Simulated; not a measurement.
# Li8Ga8S16, PBE: a self-consistent calculation at fixed positions

Program: an electronic-structure code (development build), plane waves with its own PAW datasets. The cell is a crystal's, with a point defect. It was generated, and needn't be a real material.

## Input

Lengths are in Å, energies in eV and positions fractional. Keys for the starting density, mixing and convergence are left out.

```yaml
crystal:
  lattice:
    - [6.488746, 0.003797, 0.129088]
    - [0.004584, 8.055006, -0.13363]
    - [0.246452, -0.211334, 11.961758]
  atoms:
    - { symbol: Li, position: [0.070832, 0.880797, 0.310544] }
    - { symbol: Ga, position: [0.06955, 0.873355, 0.812173] }
    - { symbol: Ga, position: [0.925549, 0.13004, 0.06952] }
    - { symbol: Ga, position: [0.932462, 0.128796, 0.565198] }
    - { symbol: Ga, position: [0.433502, 0.367247, 0.063255] }
    - { symbol: Ga, position: [0.411879, 0.374532, 0.55046] }
    - { symbol: Ga, position: [0.568479, 0.634765, 0.316425] }
    - { symbol: Ga, position: [0.580306, 0.624678, 0.811672] }
    - { symbol: Li, position: [0.393749, 0.876824, 0.060146] }
    - { symbol: Li, position: [0.407198, 0.890967, 0.563687] }
    - { symbol: Li, position: [0.59913, 0.126762, 0.304985] }
    - { symbol: Li, position: [0.572835, 0.127956, 0.800981] }
    - { symbol: Ga, position: [0.083069, 0.367017, 0.305008] }
    - { symbol: Li, position: [0.087061, 0.385626, 0.806586] }
    - { symbol: Li, position: [0.934353, 0.611463, 0.066719] }
    - { symbol: Li, position: [0.911251, 0.624305, 0.559747] }
    - { symbol: S, position: [0.088659, 0.873014, 0.492763] }
    - { symbol: S, position: [0.062017, 0.884663, 0.984183] }
    - { symbol: S, position: [0.947337, 0.119784, 0.241208] }
    - { symbol: S, position: [0.941692, 0.101682, 0.73779] }
    - { symbol: S, position: [0.432685, 0.383797, 0.252762] }
    - { symbol: S, position: [0.419817, 0.3772, 0.747572] }
    - { symbol: S, position: [0.565444, 0.611491, 0.493636] }
    - { symbol: S, position: [0.567497, 0.617356, 0.987083] }
    - { symbol: S, position: [0.90156, 0.63945, 0.249871] }
    - { symbol: S, position: [0.897428, 0.660129, 0.759077] }
    - { symbol: S, position: [0.071919, 0.355969, 0.001163] }
    - { symbol: S, position: [0.090463, 0.355862, 0.505564] }
    - { symbol: S, position: [0.598821, 0.139118, 0.015246] }
    - { symbol: S, position: [0.597948, 0.125664, 0.5093] }
    - { symbol: S, position: [0.392848, 0.865497, 0.25215] }
    - { symbol: S, position: [0.385827, 0.856651, 0.757432] }
kpoints:
  mp_grid: { grid: [3, 3, 2], shift: [0.5, 0.0, 0.5] }
magnetization:
  spin_polarized: false
scf:
  occupations: { method: methfessel_paxton, width: 0.0171 }
  lower_state_search: "off"
hamiltonian:
  pseudopotentials: { kind: paw }
  xc: pbe
basis:
  ecutwfc: 420
```

## Result

- Free energy: -46362.5876 eV per cell, -1448.8309 eV per atom (its zero depends on the PAW datasets)
- Energy extrapolated to zero smearing: -46362.5876 eV per cell
- Valence electrons: 224
- k-points at the start of the run: 9
- Spin: not polarised

Electrons near each atom are the smooth valence density's integral over a sphere (radii in Å: Li 1.40, Ga 1.40, S 1.32). The spheres may overlap, only waves up to 11 Å⁻¹ are summed, and the values aren't ionic charges.

| Atom | Electrons |
|---|---|
| Li 1 | 3.47 |
| Ga 2 | 12.93 |
| Ga 3 | 12.63 |
| Ga 4 | 12.51 |
| Ga 5 | 12.25 |
| Ga 6 | 12.33 |
| Ga 7 | 12.42 |
| Ga 8 | 12.54 |
| Li 9 | 2.92 |
| Li 10 | 3.04 |
| Li 11 | 2.86 |
| Li 12 | 2.76 |
| Ga 13 | 12.00 |
| Li 14 | 2.93 |
| Li 15 | 3.01 |
| Li 16 | 2.87 |
| S 17 | 5.37 |
| S 18 | 5.58 |
| S 19 | 5.58 |
| S 20 | 5.58 |
| S 21 | 5.47 |
| S 22 | 5.40 |
| S 23 | 5.51 |
| S 24 | 5.49 |
| S 25 | 5.34 |
| S 26 | 5.60 |
| S 27 | 5.42 |
| S 28 | 5.53 |
| S 29 | 5.49 |
| S 30 | 5.39 |
| S 31 | 5.35 |
| S 32 | 5.50 |

Long-wave Fourier components of the smooth valence density, as the integral over the cell of the density times exp(-iG·r), in electrons:

| h k l | d, Å | Re | Im |
|---|---|---|---|
| 0 0 1 | 11.949 | -0.32 | -0.81 |
| 0 1 0 | 8.051 | -11.0 | -13.3 |
| 0 1 -1 | 6.786 | 18.8 | -7.64 |
| 0 1 1 | 6.574 | -9.96 | 16.3 |
| 1 0 0 | 6.485 | 1.97 | -2.70 |
| 0 0 2 | 5.975 | -1.13 | -0.30 |
| 1 0 1 | 5.799 | 0.81 | 4.10 |
| 1 0 -1 | 5.605 | 1.65 | 1.39 |
| 1 1 0 | 5.056 | 32.3 | -7.13 |
| 1 -1 0 | 5.045 | 44.5 | 15.5 |
| 0 1 -2 | 4.879 | 38.4 | -18.8 |
| 1 -1 1 | 4.739 | 16.2 | -1.75 |
| 0 1 2 | 4.721 | -25.6 | -40.0 |
| 1 1 1 | 4.673 | 0.58 | 15.8 |

This state isn't known to be the ground state.
